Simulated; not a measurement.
# Cr2Se2, r2SCAN: a self-consistent calculation at fixed positions

Program: an electronic-structure code (development build), plane waves with its own PAW datasets. The cell is a crystal's, with a point defect. It was generated, and needn't be a real material.

## Input

Lengths are in Å, energies in eV and positions fractional. Keys for the starting density, mixing and convergence are left out.

```yaml
crystal:
  lattice:
    - [1.90548, 3.308062, -0.106613]
    - [-1.834251, 3.266938, 0.01352]
    - [-0.195256, -0.087358, 5.960433]
  atoms:
    - { symbol: Cr, position: [0.296501, 0.390154, 0.217788] }
    - { symbol: Se, position: [0.780047, 0.549903, 0.735127] }
    - { symbol: Se, position: [0.029898, 0.985907, 0.979151] }
    - { symbol: Cr, position: [0.998622, 0.049938, 0.542627] }
kpoints:
  mp_grid: { grid: [6, 6, 3], shift: [0.5, 0.5, 0.0] }
magnetization:
  spin_polarized: false
scf:
  occupations: { method: fermi_dirac, width: 0.0186 }
  lower_state_search: "off"
hamiltonian:
  pseudopotentials: { kind: paw }
  xc: r2scan
basis:
  ecutwfc: 500
```

## Result

- Free energy: -17715.2897 eV per cell, -4428.8224 eV per atom (its zero depends on the PAW datasets)
- Energy extrapolated to zero smearing: -17715.2847 eV per cell
- Valence electrons: 60
- k-points at the start of the run: 54
- Spin: not polarised

Electrons near each atom are the smooth valence density's integral over a sphere (radii in Å: Cr 1.40, Se 1.40). The spheres may overlap, only waves up to 11 Å⁻¹ are summed, and the values aren't ionic charges.

| Atom | Electrons |
|---|---|
| Cr 1 | 13.06 |
| Se 2 | 15.66 |
| Se 3 | 15.40 |
| Cr 4 | 13.65 |

Long-wave Fourier components of the smooth valence density, as the integral over the cell of the density times exp(-iG·r), in electrons:

| h k l | d, Å | Re | Im |
|---|---|---|---|
| 0 0 1 | 5.949 | 3.29 | 7.16 |
| 1 1 0 | 3.286 | 11.5 | -5.09 |
| 1 0 0 | 3.275 | 20.4 | -0.22 |
| 0 1 0 | 3.218 | 2.29 | -4.84 |
| 0 0 2 | 2.975 | -0.66 | -7.69 |
| 1 0 -1 | 2.958 | 19.8 | -13.4 |
| 1 1 -1 | 2.911 | -16.6 | 2.17 |
| 0 1 1 | 2.881 | -6.55 | 2.80 |
| 1 1 1 | 2.843 | 20.0 | 6.20 |
| 1 0 1 | 2.787 | -17.4 | 3.38 |
| 0 1 -1 | 2.782 | 9.67 | 1.80 |
| 1 0 -2 | 2.283 | 16.0 | -2.22 |
| 1 1 -2 | 2.236 | 20.7 | -2.00 |
| 0 1 2 | 2.231 | 24.8 | 2.93 |

This state isn't known to be the ground state. Spin polarisation was switched off, and a magnetic state may lie much lower.
